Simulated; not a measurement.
# Fe6Ge6Mg, PBE: a self-consistent calculation at fixed positions

Program: an electronic-structure code (development build), plane waves with its own PAW datasets. The cell is strained, with displaced atoms. It was generated, and needn't be a real material.

## Input

Lengths are in Å, energies in eV and positions fractional. Keys for the starting density, mixing and convergence are left out.

```yaml
crystal:
  lattice:
    - [2.48536, 4.462059, -0.112704]
    - [-2.536319, 4.491481, -0.087317]
    - [-0.040308, -0.183354, 8.119212]
  atoms:
    - { symbol: Fe, position: [0.471135, 0.474676, 0.285664] }
    - { symbol: Fe, position: [0.478333, 0.03175, 0.293381] }
    - { symbol: Fe, position: [0.009818, 0.478828, 0.247829] }
    - { symbol: Fe, position: [0.023826, 0.457191, 0.758418] }
    - { symbol: Fe, position: [0.434218, 0.047661, 0.781276] }
    - { symbol: Fe, position: [0.505303, 0.456879, 0.71385] }
    - { symbol: Ge, position: [0.350062, 0.243272, 0.026726] }
    - { symbol: Ge, position: [0.61806, 0.767841, 0.96909] }
    - { symbol: Mg, position: [0.014981, 0.013996, 0.975822] }
    - { symbol: Ge, position: [0.873294, 0.084805, 0.356673] }
    - { symbol: Ge, position: [0.946555, 0.975674, 0.670469] }
    - { symbol: Ge, position: [0.309288, 0.304941, 0.528131] }
    - { symbol: Ge, position: [0.654673, 0.716282, 0.474777] }
kpoints:
  mp_grid: { grid: [4, 4, 3], shift: [0.5, 0.5, 0.5] }
magnetization:
  spin_polarized: false
scf:
  occupations: { method: fermi_dirac }
  lower_state_search: "off"
hamiltonian:
  pseudopotentials: { kind: paw }
  xc: pbe
basis:
  ecutwfc: 420
```

## Result

- Free energy: -54569.0028 eV per cell, -4197.6156 eV per atom (its zero depends on the PAW datasets)
- Energy extrapolated to zero smearing: -54568.7089 eV per cell
- Valence electrons: 190
- k-points at the start of the run: 24
- Spin: not polarised

Electrons near each atom are the smooth valence density's integral over a sphere (radii in Å: Fe 1.40, Ge 1.40, Mg 1.40). The spheres may overlap, only waves up to 11 Å⁻¹ are summed, and the values aren't ionic charges.

| Atom | Electrons |
|---|---|
| Fe 1 | 16.25 |
| Fe 2 | 16.77 |
| Fe 3 | 15.94 |
| Fe 4 | 16.27 |
| Fe 5 | 16.99 |
| Fe 6 | 16.07 |
| Ge 7 | 13.72 |
| Ge 8 | 13.76 |
| Mg 9 | 9.05 |
| Ge 10 | 13.45 |
| Ge 11 | 13.14 |
| Ge 12 | 13.73 |
| Ge 13 | 13.48 |

Long-wave Fourier components of the smooth valence density, as the integral over the cell of the density times exp(-iG·r), in electrons:

| h k l | d, Å | Re | Im |
|---|---|---|---|
| 0 0 1 | 8.113 | -12.2 | 3.45 |
| 1 1 0 | 4.473 | -33.7 | 9.49 |
| 0 1 0 | 4.401 | -1.79 | -22.4 |
| 1 0 0 | 4.357 | -24.7 | -3.68 |
| 0 0 2 | 4.056 | -32.6 | 17.0 |
| 1 1 -1 | 3.994 | -12.7 | -9.75 |
| 0 1 -1 | 3.890 | 9.85 | -1.32 |
| 1 0 -1 | 3.889 | -3.81 | -12.4 |
| 0 1 1 | 3.848 | 6.29 | 6.17 |
| 1 1 1 | 3.845 | -8.72 | -6.93 |
| 1 0 1 | 3.790 | 6.74 | -3.43 |
| 1 1 -2 | 3.075 | -14.6 | -1.84 |
| 1 0 -2 | 3.016 | 7.73 | 12.7 |
| 0 1 -2 | 3.002 | 23.3 | 1.81 |

This state isn't known to be the ground state. Spin polarisation was switched off, and a magnetic state may lie much lower.
